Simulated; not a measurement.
# N11Ca12B4, a composed functional: a self-consistent calculation at fixed positions

Program: an electronic-structure code (development build), plane waves with its own PAW datasets. The cell is a crystal's, with a point defect. It was generated, and needn't be a real material.

## Input

Lengths are in Å, energies in eV and positions fractional. Keys for the starting density, mixing and convergence are left out.

```yaml
crystal:
  lattice:
    - [7.144927, 3.718765, -0.012502]
    - [0.159941, 7.117647, -0.067001]
    - [3.556774, 0.002448, 7.804785]
  atoms:
    - { symbol: "N", position: [0.328151, 0.32963, 0.34101] }
    - { symbol: "N", position: [0.313926, 0.837755, 0.339608] }
    - { symbol: "N", position: [0.835368, 0.084427, 0.328774] }
    - { symbol: "N", position: [0.833546, 0.588012, 0.34321] }
    - { symbol: "N", position: [0.164602, 0.420616, 0.666126] }
    - { symbol: "N", position: [0.665385, 0.159954, 0.657798] }
    - { symbol: "N", position: [0.67105, 0.655164, 0.660351] }
    - { symbol: Ca, position: [0.119418, 0.183068, 0.273942] }
    - { symbol: Ca, position: [0.117158, 0.694298, 0.273945] }
    - { symbol: Ca, position: [0.593766, 0.44449, 0.273781] }
    - { symbol: Ca, position: [0.594492, 0.95265, 0.287189] }
    - { symbol: Ca, position: [0.399835, 0.045241, 0.729014] }
    - { symbol: Ca, position: [0.382501, 0.548065, 0.728856] }
    - { symbol: Ca, position: [0.88669, 0.315482, 0.726321] }
    - { symbol: Ca, position: [0.887227, 0.803357, 0.713807] }
    - { symbol: "N", position: [0.248736, 0.1337, 0.999796] }
    - { symbol: "N", position: [0.250838, 0.621556, 0.994222] }
    - { symbol: "N", position: [0.744207, 0.375878, 0.995905] }
    - { symbol: "N", position: [0.75532, 0.876083, 0.997501] }
    - { symbol: Ca, position: [0.01123, 0.993961, 0.001342] }
    - { symbol: Ca, position: [0.995126, 0.496966, 0.001292] }
    - { symbol: Ca, position: [0.494402, 0.263533, 0.004302] }
    - { symbol: Ca, position: [0.494621, 0.755092, 0.015996] }
    - { symbol: B, position: [0.254336, 0.361773, 0.492362] }
    - { symbol: B, position: [0.244932, 0.877309, 0.500993] }
    - { symbol: B, position: [0.738762, 0.131302, 0.502169] }
    - { symbol: B, position: [0.743731, 0.634814, 0.495454] }
kpoints:
  mp_grid: { grid: [3, 3, 3], shift: [0.5, 0.0, 0.5] }
magnetization:
  spin_polarized: false
scf:
  occupations: { method: fermi_dirac }
  lower_state_search: "off"
hamiltonian:
  pseudopotentials: { kind: paw }
  xc: { exchange: r2scan, correlation: pbe }
basis:
  ecutwfc: 500
```

## Result

- Free energy: -26748.3969 eV per cell, -990.6814 eV per atom (its zero depends on the PAW datasets)
- Energy extrapolated to zero smearing: -26748.2976 eV per cell
- Valence electrons: 187
- k-points at the start of the run: 14
- Spin: not polarised

Electrons near each atom are the smooth valence density's integral over a sphere (radii in Å: N 1.02, Ca 1.40, B 1.15). The spheres may overlap, only waves up to 11 Å⁻¹ are summed, and the values aren't ionic charges.

| Atom | Electrons |
|---|---|
| N 1 | 5.41 |
| N 2 | 5.26 |
| N 3 | 5.14 |
| N 4 | 5.34 |
| N 5 | 5.14 |
| N 6 | 5.33 |
| N 7 | 5.23 |
| Ca 8 | 8.74 |
| Ca 9 | 8.71 |
| Ca 10 | 8.69 |
| Ca 11 | 8.65 |
| Ca 12 | 8.75 |
| Ca 13 | 8.78 |
| Ca 14 | 8.74 |
| Ca 15 | 8.67 |
| N 16 | 4.92 |
| N 17 | 4.94 |
| N 18 | 4.92 |
| N 19 | 4.83 |
| Ca 20 | 8.58 |
| Ca 21 | 8.59 |
| Ca 22 | 8.62 |
| Ca 23 | 8.61 |
| B 24 | 5.06 |
| B 25 | 3.71 |
| B 26 | 4.90 |
| B 27 | 5.24 |

Long-wave Fourier components of the smooth valence density, as its integral over the cell times exp(-iG·r), in electrons:

| h k l | d, Å | Re | Im |
|---|---|---|---|
| 0 0 1 | 7.793 | 15.5 | -5.05 |
| 1 0 1 | 6.447 | -4.59 | -4.11 |
| 1 0 0 | 6.414 | -3.64 | 1.19 |
| 1 1 0 | 6.353 | -4.01 | 3.12 |
| 0 1 0 | 6.094 | -4.35 | -2.30 |
| 1 1 1 | 5.456 | 1.07 | -7.08 |
| 0 1 -1 | 5.397 | -1.37 | 5.38 |
| 1 1 -1 | 4.523 | 5.81 | 2.73 |
| 0 1 1 | 4.366 | 2.11 | -4.75 |
| 1 0 2 | 4.198 | 6.53 | 1.01 |
| 1 0 -1 | 4.171 | 6.44 | -2.31 |
| 2 1 1 | 3.974 | -3.15 | -0.17 |
| 0 0 2 | 3.897 | -12.7 | 2.87 |
| 1 -1 1 | 3.824 | -3.40 | -3.39 |

This state isn't known to be the ground state.
